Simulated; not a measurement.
# Ho2Li2, r2SCAN +U: a self-consistent calculation at fixed positions

Program: an electronic-structure code (development build), plane waves with its own PAW datasets. The cell is a known structure type with other elements put in, at an estimated volume. It was generated, and needn't be a real material.

## Input

Lengths are in Å, energies in eV and positions fractional. Keys for the starting density, mixing and convergence are left out.

```yaml
crystal:
  lattice:
    - [2.52816785, 2.52816785, 5.0563357]
    - [5.0563357, 2.52816785, 2.52816785]
    - [2.52816785, 5.0563357, 2.52816785]
  atoms:
    - { symbol: Ho, position: [0.25, 0.25, 0.25] }
    - { symbol: Ho, position: [0.75, 0.75, 0.75] }
    - { symbol: Li, position: [0.0, 0.0, 0.0] }
    - { symbol: Li, position: [0.5, 0.5, 0.5] }
kpoints:
  mp_grid: { grid: [6, 6, 6], shift: [0.5, 0.5, 0.5] }
magnetization:
  spin_polarized: true
scf:
  occupations: { method: gaussian, width: 0.062 }
hamiltonian:
  pseudopotentials: { kind: paw }
  xc: r2scan
  hubbard:
    projectors: all-electron-ortho-atomic
    sites: [{ species: Ho, l: f, u_eff: 4.67 }]
basis:
  ecutwfc: 500
```

## Result

- Free energy: -23068.9222 eV per cell, -5767.2306 eV per atom (its zero depends on the PAW datasets)
- Energy extrapolated to zero smearing: -23068.9193 eV per cell
- Valence electrons: 48
- k-points at the start of the run: 108 (the crystal's symmetry wasn't imposed)
- Spin: collinear
- Total spin moment of the cell: about 11.1 μB

Electrons near each atom are the smooth valence density's integral over a sphere (radii in Å: Ho 1.40, Li 1.40). The spheres may overlap, only waves up to 11 Å⁻¹ are summed, and the values aren't ionic charges. The spin moments are the program's own, from other spheres that don't overlap.

| Atom | Electrons | Spin moment, μB |
|---|---|---|
| Ho 1 | 19.06 | 4.37 |
| Ho 2 | 19.06 | 4.37 |
| Li 3 | 3.47 | 0.30 |
| Li 4 | 3.47 | 0.30 |

Long-wave Fourier components of the smooth valence density, as its integral over the cell times exp(-iG·r), in electrons:

| h k l | d, Å | Re | Im |
|---|---|---|---|
| 0 1 1 | 2.919 | -22.7 | 0.00 |
| 1 0 1 | 2.919 | -22.7 | 0.00 |
| 1 1 0 | 2.919 | -22.7 | 0.00 |
| 2 2 2 | 2.919 | -22.7 | 0.00 |
| 1 1 2 | 2.528 | 26.6 | 0.00 |
| 1 2 1 | 2.528 | 26.6 | 0.00 |
| 2 1 1 | 2.528 | 26.6 | 0.00 |
| 3 2 3 | 1.788 | 18.7 | 0.00 |
| 0 1 -1 | 1.788 | 18.7 | 0.00 |
| 1 0 -1 | 1.788 | 18.7 | 0.00 |
| 1 -1 0 | 1.788 | 18.7 | 0.00 |
| 2 3 3 | 1.788 | 18.7 | 0.00 |
| 3 3 2 | 1.788 | 18.7 | 0.00 |
| 3 4 3 | 1.524 | -9.67 | 0.00 |

This state isn't known to be the ground state. An open f shell has many self-consistent states, and a run often ends in a higher one.
